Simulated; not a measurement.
# RbO2Yb, r2SCAN with spin-orbit coupling: a self-consistent calculation at fixed positions

Program: an electronic-structure code (development build), plane waves with its own PAW datasets. The cell matches entry 1528052 of the Crystallography Open Database, at 1.002 times its volume per atom.

## Input

Lengths are in Å, energies in eV and positions fractional. Keys for the starting density, mixing and convergence are left out.

```yaml
crystal:
  lattice:
    - [1.705907, 2.95471, 0.0]
    - [-1.705907, 2.95471, 0.0]
    - [0.0, -1.969807, 6.41674]
  atoms:
    - { symbol: Rb, position: [0.0, 0.0, 0.0] }
    - { symbol: O, position: [0.223, 0.223, 0.669] }
    - { symbol: O, position: [0.777, 0.777, 0.331] }
    - { symbol: Yb, position: [0.5, 0.5, 0.5], spin: 1, spin_axis: [0.5, 0.86602, 0.0] }
kpoints:
  mp_grid: { grid: [6, 6, 3], shift: [0.5, 0.5, 0.5] }
magnetization:
  noncollinear: true
  spin_orbit: true
scf:
  occupations: { method: methfessel_paxton, width: 0.0818 }
hamiltonian:
  pseudopotentials: { kind: paw_fr }
  xc: r2scan
basis:
  ecutwfc: 500
```

## Result

- Free energy: -18198.7261 eV per cell, -4549.6815 eV per atom (its zero depends on the PAW datasets)
- Energy extrapolated to zero smearing: -18198.7261 eV per cell
- Valence electrons: 45
- k-points at the start of the run: 54
- Spin: spinor wavefunctions
- Total spin moment of the cell: about (0.5, 0.8, 0.0) μB

Electrons near each atom are the smooth valence density's integral over a sphere (radii in Å: Rb 1.40, O 0.95, Yb 1.40). The spheres may overlap, only waves up to 11 Å⁻¹ are summed, and the values aren't ionic charges. The spin moments are the program's own, under a smooth weight round each atom that overlaps its neighbours', so an atom can show some of a neighbour's spin and they needn't add up to the total.

| Atom | Electrons | Spin moment (x, y, z), μB |
|---|---|---|
| Rb 1 | 7.53 | 0.00, 0.00, 0.00 |
| O 2 | 5.73 | 0.03, 0.05, 0.00 |
| O 3 | 5.73 | 0.03, 0.05, 0.00 |
| Yb 4 | 22.17 | 0.41, 0.71, 0.00 |

Long-wave Fourier components of the smooth valence density, as the integral over the cell of the density times exp(-iG·r), in electrons:

| h k l | d, Å | Re | Im |
|---|---|---|---|
| 0 0 1 | 6.417 | -19.9 | 0.00 |
| 0 0 2 | 3.208 | 16.3 | 0.00 |
| 0 1 0 | 2.921 | -10.5 | 0.00 |
| 1 0 0 | 2.921 | -10.5 | 0.00 |
| 1 1 -1 | 2.921 | -10.5 | 0.00 |
| 0 1 -1 | 2.825 | 11.2 | 0.00 |
| 1 0 -1 | 2.825 | 11.2 | 0.00 |
| 1 1 0 | 2.825 | 11.2 | 0.00 |
| 0 1 1 | 2.518 | 24.0 | 0.00 |
| 1 0 1 | 2.518 | 24.0 | 0.00 |
| 1 1 -2 | 2.518 | 24.0 | 0.00 |
| 0 1 -2 | 2.344 | -5.41 | 0.00 |
| 1 0 -2 | 2.344 | -5.41 | 0.00 |
| 1 1 1 | 2.344 | -5.41 | 0.00 |

This state isn't known to be the ground state.
